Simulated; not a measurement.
# Co2MoB4, r2SCAN with spin-orbit coupling: a self-consistent calculation at fixed positions

Program: an electronic-structure code (development build), plane waves with its own PAW datasets. The cell is strained, with displaced atoms. It was generated, and needn't be a real material.

## Input

Lengths are in Å, energies in eV and positions fractional. Keys for the starting density, mixing and convergence are left out.

```yaml
crystal:
  lattice:
    - [-0.014168, -0.015741, 3.084527]
    - [3.068606, -0.084791, -0.014455]
    - [1.368307, 6.436705, -1.582271]
  atoms:
    - { symbol: Co, position: [0.217304, 0.813706, 0.370263], spin: 3, spin_axis: [0.20217, 0.95104, -0.23378] }
    - { symbol: Co, position: [0.813651, 0.206719, 0.633785], spin: 3, spin_axis: [0.20217, 0.95104, -0.23378] }
    - { symbol: Mo, position: [0.492578, 0.001202, 0.99551], spin: 2, spin_axis: [0.20217, 0.95104, -0.23378] }
    - { symbol: B, position: [0.379181, 0.635644, 0.758604] }
    - { symbol: B, position: [0.614429, 0.397038, 0.242504] }
    - { symbol: B, position: [0.976146, 0.560579, 0.885541] }
    - { symbol: B, position: [0.061053, 0.452913, 0.104169] }
kpoints:
  mp_grid: { grid: [6, 6, 3], shift: [0.0, 0.5, 0.5] }
magnetization:
  noncollinear: true
  spin_orbit: true
scf:
  occupations: { method: fermi_dirac }
hamiltonian:
  pseudopotentials: { kind: paw_fr }
  xc: r2scan
basis:
  ecutwfc: 500
```

## Result

- Free energy: -15846.8548 eV per cell, -2263.8364 eV per atom (its zero depends on the PAW datasets)
- Energy extrapolated to zero smearing: -15846.7951 eV per cell
- Valence electrons: 60
- k-points at the start of the run: 108
- Spin: spinor wavefunctions
- Total spin moment of the cell: about (0.6, 2.9, -0.7) μB

Electrons near each atom are the smooth valence density's integral over a sphere (radii in Å: Co 1.39, Mo 1.40, B 1.15). The spheres may overlap, only waves up to 11 Å⁻¹ are summed, and the values aren't ionic charges. The spin moments are the program's own, under a smooth weight round each atom that overlaps its neighbours', so an atom can show some of a neighbour's spin and they needn't add up to the total.

| Atom | Electrons | Spin moment (x, y, z), μB |
|---|---|---|
| Co 1 | 16.71 | 0.30, 1.42, -0.35 |
| Co 2 | 16.79 | 0.28, 1.32, -0.33 |
| Mo 3 | 13.57 | 0.01, 0.03, -0.01 |
| B 4 | 3.38 | 0.01, 0.04, -0.01 |
| B 5 | 3.24 | 0.01, 0.05, -0.01 |
| B 6 | 4.08 | 0.01, 0.07, -0.02 |
| B 7 | 3.97 | 0.01, 0.06, -0.02 |

Long-wave Fourier components of the smooth valence density, as its integral over the cell times exp(-iG·r), in electrons:

| h k l | d, Å | Re | Im |
|---|---|---|---|
| 0 0 1 | 6.464 | -5.05 | 0.75 |
| 0 0 2 | 3.232 | 3.68 | 0.60 |
| 0 1 0 | 3.020 | 11.3 | -0.25 |
| 1 0 -1 | 3.007 | 5.49 | -1.71 |
| 1 0 0 | 2.993 | 0.45 | -1.51 |
| 0 1 1 | 2.947 | 14.8 | -0.50 |
| 0 1 -1 | 2.564 | -14.6 | 0.84 |
| 1 0 -2 | 2.521 | -26.1 | 1.50 |
| 1 0 1 | 2.496 | -24.0 | 1.68 |
| 0 1 2 | 2.436 | -15.4 | 2.07 |
| 1 -1 -1 | 2.185 | 14.9 | -0.14 |
| 1 1 0 | 2.164 | 14.9 | -3.33 |
| 0 0 3 | 2.155 | 20.0 | -0.26 |
| 1 -1 0 | 2.090 | -21.7 | 0.41 |

This state isn't known to be the ground state.
